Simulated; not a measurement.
# O8Cu2Cr4, PBE: a self-consistent calculation at fixed positions

Program: an electronic-structure code (development build), plane waves with its own PAW datasets. The cell is a slab in vacuum. It was generated, and needn't be a real material.

## Input

Lengths are in Å, energies in eV and positions fractional. Keys for the starting density, mixing and convergence are left out.

```yaml
crystal:
  lattice:
    - [5.805513, 0.0, 0.0]
    - [-0.630588, -5.658187, 0.0]
    - [0.0, 0.0, 15.42]
  atoms:
    - { symbol: O, position: [0.271478, 0.024625, 0.04383] }
    - { symbol: O, position: [0.586667, 0.241421, 0.178795] }
    - { symbol: O, position: [0.521797, 0.783185, 0.160672] }
    - { symbol: O, position: [0.750002, 0.086459, 0.050564] }
    - { symbol: O, position: [0.113337, 0.276048, 0.175813] }
    - { symbol: O, position: [0.008595, 0.803614, 0.194475] }
    - { symbol: O, position: [0.782414, 0.571854, 0.050527] }
    - { symbol: O, position: [0.280256, 0.525024, 0.024653] }
    - { symbol: Cu, position: [0.566082, 0.482995, 0.249846] }
    - { symbol: Cu, position: [0.060395, 0.52675, 0.112588] }
    - { symbol: Cr, position: [0.335174, 0.059266, 0.201249] }
    - { symbol: Cr, position: [0.801812, 0.998303, 0.164817] }
    - { symbol: Cr, position: [0.521304, 0.78758, 0.032283] }
    - { symbol: Cr, position: [0.598197, 0.338463, 0.058835] }
kpoints:
  mp_grid: { grid: [3, 3, 1], shift: [0.5, 0.0, 0.0] }
magnetization:
  spin_polarized: false
scf:
  occupations: { method: fermi_dirac, width: 0.1454 }
  lower_state_search: "off"
hamiltonian:
  pseudopotentials: { kind: paw }
  xc: pbe
basis:
  ecutwfc: 420
```

## Result

- Free energy: -31290.6817 eV per cell, -2235.0487 eV per atom (its zero depends on the PAW datasets)
- Energy extrapolated to zero smearing: -31290.0606 eV per cell
- Valence electrons: 142
- k-points at the start of the run: 5
- Spin: not polarised

Electrons near each atom are the smooth valence density's integral over a sphere (radii in Å: O 0.95, Cu 1.40, Cr 1.40). The spheres may overlap, only waves up to 11 Å⁻¹ are summed, and the values aren't ionic charges.

| Atom | Electrons |
|---|---|
| O 1 | 5.40 |
| O 2 | 5.90 |
| O 3 | 5.65 |
| O 4 | 5.74 |
| O 5 | 5.63 |
| O 6 | 5.62 |
| O 7 | 5.81 |
| O 8 | 5.56 |
| Cu 9 | 18.59 |
| Cu 10 | 19.37 |
| Cr 11 | 13.97 |
| Cr 12 | 14.35 |
| Cr 13 | 13.70 |
| Cr 14 | 14.93 |

Long-wave Fourier components of the smooth valence density, as its integral over the cell times exp(-iG·r), in electrons:

| h k l | d, Å | Re | Im |
|---|---|---|---|
| 0 0 1 | 15.420 | 85.0 | -91.0 |
| 0 0 2 | 7.710 | -4.80 | -80.1 |
| 1 0 0 | 5.770 | -25.0 | 9.70 |
| 0 1 0 | 5.658 | -12.3 | -2.62 |
| 1 0 1 | 5.404 | -3.90 | 19.1 |
| 1 0 -1 | 5.404 | -16.5 | -8.48 |
| 0 1 1 | 5.312 | -11.8 | 8.46 |
| 0 1 -1 | 5.312 | -0.02 | -3.98 |
| 0 0 3 | 5.140 | -21.1 | -19.1 |
| 1 0 2 | 4.620 | 5.97 | -1.97 |
| 1 0 -2 | 4.620 | -3.12 | 3.07 |
| 0 1 2 | 4.562 | -6.59 | 9.05 |
| 0 1 -2 | 4.562 | -1.72 | 8.18 |
| 1 -1 0 | 4.284 | -1.92 | -5.52 |

This state isn't known to be the ground state.
